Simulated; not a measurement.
# Se4HgIn2, HSE06: a self-consistent calculation at fixed positions

Program: an electronic-structure code (development build), plane waves with its own PAW datasets. The cell is strained, with displaced atoms. It was generated, and needn't be a real material.

## Input

Lengths are in Å, energies in eV and positions fractional. Keys for the starting density, mixing and convergence are left out.

```yaml
crystal:
  lattice:
    - [-0.003519, 5.666142, 0.027912]
    - [5.68695, -0.003519, 0.070848]
    - [2.769196, 2.802741, -5.665759]
  atoms:
    - { symbol: Se, position: [0.372577, 0.419887, 0.716414] }
    - { symbol: Se, position: [0.600674, 0.084031, 0.285698] }
    - { symbol: Se, position: [0.906352, 0.856413, 0.719668] }
    - { symbol: Se, position: [0.11555, 0.623847, 0.275652] }
    - { symbol: Hg, position: [0.015278, 0.000678, 0.003897] }
    - { symbol: In, position: [0.738388, 0.252646, 0.497993] }
    - { symbol: In, position: [0.49807, 0.497614, 0.999505] }
kpoints:
  mp_grid: { grid: [2, 2, 2], shift: [0, 0, 0] }
magnetization:
  spin_polarized: false
scf:
  occupations: { method: cold, width: 0.0171 }
hamiltonian:
  pseudopotentials: { kind: paw }
  xc: hse06
basis:
  ecutwfc: 420
```

## Result

The hybrid ran on the mesh above. Its free energy and density were then corrected to a 4×4×3 mesh, by adding the change that a PBE run showed between the two meshes.

- Free energy: -46905.4351 eV per cell, -6700.7764 eV per atom (its zero depends on the PAW datasets)
- Valence electrons: 110
- k-points at the start of the run: 8
- Spin: not polarised

Electrons near each atom are the smooth valence density's integral over a sphere (radii in Å: Se 1.40, Hg 1.40, In 1.40). The spheres may overlap, only waves up to 11 Å⁻¹ are summed, and the values aren't ionic charges.

| Atom | Electrons |
|---|---|
| Se 1 | 15.16 |
| Se 2 | 15.17 |
| Se 3 | 15.07 |
| Se 4 | 15.18 |
| Hg 5 | 18.71 |
| In 6 | 11.71 |
| In 7 | 11.52 |

Long-wave Fourier components of the smooth valence density, as the integral over the cell of the density times exp(-iG·r), in electrons:

| h k l | d, Å | Re | Im |
|---|---|---|---|
| 0 0 1 | 5.714 | 6.13 | -0.55 |
| 0 1 0 | 5.142 | 4.75 | -3.63 |
| 1 0 0 | 5.096 | 6.60 | 5.33 |
| 1 0 1 | 5.056 | 8.81 | -9.57 |
| 0 1 1 | 5.040 | 4.83 | 3.62 |
| 1 -1 0 | 4.016 | 13.9 | -1.77 |
| 1 1 1 | 4.011 | 14.7 | -1.79 |
| 1 1 0 | 3.321 | 28.4 | 44.4 |
| 1 -1 1 | 3.302 | 30.4 | 43.4 |
| 1 -1 -1 | 3.269 | 28.7 | -44.6 |
| 1 1 2 | 3.245 | 31.0 | -45.9 |
| 0 1 -1 | 3.202 | 6.44 | 11.8 |
| 1 0 -1 | 3.176 | 5.34 | -10.6 |
| 1 0 2 | 3.147 | 1.46 | 6.77 |

This state isn't known to be the ground state.
